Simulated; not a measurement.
# AsBi, a composed functional: a self-consistent calculation at fixed positions

Program: an electronic-structure code (development build), plane waves with its own PAW datasets. The cell is a known structure type with other elements put in, at an estimated volume. It was generated, and needn't be a real material.

## Input

Lengths are in Å, energies in eV and positions fractional. Keys for the starting density, mixing and convergence are left out.

```yaml
crystal:
  lattice:
    - [0.0, 4.198635, 0.0]
    - [4.198635, 0.0, 0.0]
    - [2.099318, 2.099318, -3.295618]
  atoms:
    - { symbol: As, position: [0.414, 0.414, 0.172] }
    - { symbol: Bi, position: [0.0, 0.0, 0.0] }
kpoints:
  mp_grid: { grid: [3, 3, 4], shift: [0, 0, 0] }
magnetization:
  spin_polarized: false
scf:
  occupations: { method: fermi_dirac }
hamiltonian:
  pseudopotentials: { kind: paw }
  xc:
    exchange: hjs_pbesol
    correlation: pbesol
    exx: { coeff: 0.216, omega: 0.23 }
basis:
  ecutwfc: 420
```

## Result

The hybrid ran on the mesh above. Its free energy and density were then corrected to a 5×5×6 mesh, by adding the change that a PBEsol run showed between the two meshes.

- Free energy: -17103.8877 eV per cell, -8551.9439 eV per atom (its zero depends on the PAW datasets)
- Valence electrons: 30
- k-points at the start of the run: 14
- Spin: not polarised

Electrons near each atom are the smooth valence density's integral over a sphere (radii in Å: As 1.40, Bi 1.40). The spheres may overlap, only waves up to 11 Å⁻¹ are summed, and the values aren't ionic charges.

| Atom | Electrons |
|---|---|
| As 1 | 13.92 |
| Bi 2 | 12.73 |

Long-wave Fourier components of the smooth valence density, as its integral over the cell times exp(-iG·r), in electrons:

| h k l | d, Å | Re | Im |
|---|---|---|---|
| 0 1 0 | 3.541 | -0.31 | -5.71 |
| 0 1 1 | 3.541 | -0.31 | 5.71 |
| 1 0 0 | 3.541 | -0.31 | -5.71 |
| 1 0 1 | 3.541 | -0.31 | 5.71 |
| 0 0 1 | 3.296 | 13.7 | -9.45 |
| 1 1 1 | 2.969 | 17.7 | 0.00 |
| 1 -1 0 | 2.969 | 17.7 | 0.00 |
| 1 1 2 | 2.206 | 8.91 | -6.92 |
| 1 -1 1 | 2.206 | 8.91 | -6.91 |
| 1 -1 -1 | 2.206 | 8.91 | 6.91 |
| 1 1 0 | 2.206 | 8.90 | 6.91 |
| 0 2 1 | 2.099 | 12.3 | 0.00 |
| 2 0 1 | 2.099 | 12.3 | 0.00 |
| 0 1 2 | 1.947 | 4.48 | 6.87 |

This state isn't known to be the ground state.
